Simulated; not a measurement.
# Cs2Ho2Cl6, a composed functional: a self-consistent calculation at fixed positions

Program: an electronic-structure code (development build), plane waves with its own PAW datasets. The cell is a known structure type with other elements put in, then strained and with its atoms displaced. It was generated, and needn't be a real material.

## Input

Lengths are in Å, energies in eV and positions fractional. Keys for the starting density, mixing and convergence are left out.

```yaml
crystal:
  lattice:
    - [3.878454, 6.563897, -0.042254]
    - [-3.419313, 6.298811, 0.097888]
    - [-0.122261, 0.028022, 6.342645]
  atoms:
    - { symbol: Cs, position: [0.357466, 0.277993, 0.603618] }
    - { symbol: Cs, position: [0.695385, 0.64975, 0.165438] }
    - { symbol: Ho, position: [0.996469, 0.006327, 0.388806] }
    - { symbol: Ho, position: [0.007635, 0.993518, 0.880407] }
    - { symbol: Cl, position: [0.336859, 0.797323, 0.645243] }
    - { symbol: Cl, position: [0.125571, 0.196542, 0.139679] }
    - { symbol: Cl, position: [0.86001, 0.362599, 0.621963] }
    - { symbol: Cl, position: [0.572143, 0.220535, 0.192802] }
    - { symbol: Cl, position: [0.819543, 0.814836, 0.659667] }
    - { symbol: Cl, position: [0.152809, 0.69203, 0.130001] }
kpoints:
  mp_grid: { grid: [3, 3, 3], shift: [0.5, 0.5, 0.5] }
magnetization:
  spin_polarized: false
scf:
  occupations: { method: cold, width: 0.1399 }
  lower_state_search: "off"
hamiltonian:
  pseudopotentials: { kind: paw }
  xc: { exchange: { pbe: 0.49, rpw86: 0.51 }, correlation: pbesol }
basis:
  ecutwfc: 420
```

## Result

- Free energy: -40707.8707 eV per cell, -4070.7871 eV per atom (its zero depends on the PAW datasets)
- Energy extrapolated to zero smearing: -40707.8562 eV per cell
- Valence electrons: 102
- k-points at the start of the run: 14
- Spin: not polarised

Electrons near each atom are the smooth valence density's integral over a sphere (radii in Å: Cs 1.40, Ho 1.40, Cl 1.28). The spheres may overlap, only waves up to 11 Å⁻¹ are summed, and the values aren't ionic charges.

| Atom | Electrons |
|---|---|
| Cs 1 | 6.69 |
| Cs 2 | 6.68 |
| Ho 3 | 19.11 |
| Ho 4 | 19.18 |
| Cl 5 | 6.26 |
| Cl 6 | 6.31 |
| Cl 7 | 6.27 |
| Cl 8 | 6.21 |
| Cl 9 | 6.24 |
| Cl 10 | 6.37 |

Long-wave Fourier components of the smooth valence density, as its integral over the cell times exp(-iG·r), in electrons:

| h k l | d, Å | Re | Im |
|---|---|---|---|
| 1 0 0 | 6.538 | 36.3 | -0.99 |
| 1 1 0 | 6.418 | 32.3 | -1.47 |
| 0 0 1 | 6.339 | -3.81 | -1.64 |
| 0 1 0 | 6.145 | 32.9 | -0.49 |
| 1 0 -1 | 4.620 | 1.42 | -4.00 |
| 1 1 1 | 4.535 | 2.18 | 0.36 |
| 0 1 1 | 4.498 | -5.30 | 5.43 |
| 1 1 -1 | 4.486 | -0.60 | 0.69 |
| 1 0 1 | 4.485 | 2.43 | -0.66 |
| 0 1 -1 | 4.330 | 3.58 | 0.40 |
| 2 1 0 | 3.811 | 32.2 | -11.2 |
| 1 -1 0 | 3.640 | 30.9 | -5.48 |
| 1 2 0 | 3.578 | 29.6 | 5.75 |
| 2 1 -1 | 3.282 | 0.95 | 1.08 |

This state isn't known to be the ground state.
